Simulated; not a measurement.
# Ni5Ca, a composed functional: a self-consistent calculation at fixed positions

Program: an electronic-structure code (development build), plane waves with its own PAW datasets. The cell is a known structure type with other elements put in, then strained and with its atoms displaced. It was generated, and needn't be a real material.

## Input

Lengths are in Å, energies in eV and positions fractional. Keys for the starting density, mixing and convergence are left out.

```yaml
crystal:
  lattice:
    - [2.284302, 4.431765, 0.115811]
    - [-2.381372, 4.487809, 0.133554]
    - [-0.014449, 0.117244, 3.997092]
  atoms:
    - { symbol: Ni, position: [0.519482, 0.464566, 0.513835] }
    - { symbol: Ni, position: [0.456815, 0.019483, 0.496324] }
    - { symbol: Ni, position: [0.000455, 0.47748, 0.513351] }
    - { symbol: Ca, position: [0.975133, 0.028431, 0.973163] }
    - { symbol: Ni, position: [0.316975, 0.362498, 0.003396] }
    - { symbol: Ni, position: [0.639698, 0.69028, 0.963223] }
kpoints:
  mp_grid: { grid: [3, 3, 3], shift: [0, 0, 0] }
magnetization:
  spin_polarized: false
scf:
  occupations: { method: gaussian, width: 0.027 }
hamiltonian:
  pseudopotentials: { kind: paw }
  xc:
    exchange: pbe
    correlation: pbe
    exx: { coeff: 0.159, omega: 0.228 }
basis:
  ecutwfc: 420
```

## Result

The hybrid ran on the mesh above. Its free energy and density were then corrected to a 5×4×5 mesh, by adding the change that a PBE run showed between the two meshes.

- Free energy: -31008.4011 eV per cell, -5168.0669 eV per atom (its zero depends on the PAW datasets)
- Valence electrons: 100
- k-points at the start of the run: 14
- Spin: not polarised

Electrons near each atom are the smooth valence density's integral over a sphere (radii in Å: Ni 1.38, Ca 1.40). The spheres may overlap, only waves up to 11 Å⁻¹ are summed, and the values aren't ionic charges.

| Atom | Electrons |
|---|---|
| Ni 1 | 17.80 |
| Ni 2 | 17.97 |
| Ni 3 | 17.99 |
| Ca 4 | 8.63 |
| Ni 5 | 17.82 |
| Ni 6 | 17.74 |

Long-wave Fourier components of the smooth valence density, as its integral over the cell times exp(-iG·r), in electrons:

| h k l | d, Å | Re | Im |
|---|---|---|---|
| 1 1 0 | 4.453 | -22.4 | -2.67 |
| 0 1 0 | 4.171 | -23.8 | -6.14 |
| 1 0 0 | 4.095 | -23.9 | -3.40 |
| 0 0 1 | 3.992 | -8.69 | 6.62 |
| 1 1 1 | 3.061 | 9.90 | 3.07 |
| 0 1 1 | 2.932 | 2.22 | 4.89 |
| 1 1 -1 | 2.892 | 3.52 | 3.15 |
| 1 0 1 | 2.888 | 1.27 | -0.06 |
| 0 1 -1 | 2.838 | 7.15 | 9.98 |
| 1 0 -1 | 2.829 | 7.17 | 1.32 |
| 1 2 0 | 2.531 | 16.7 | -6.58 |
| 2 1 0 | 2.479 | 15.7 | 6.83 |
| 1 -1 0 | 2.332 | 15.1 | 1.62 |
| 2 2 0 | 2.227 | 23.8 | 9.33 |

This state isn't known to be the ground state.
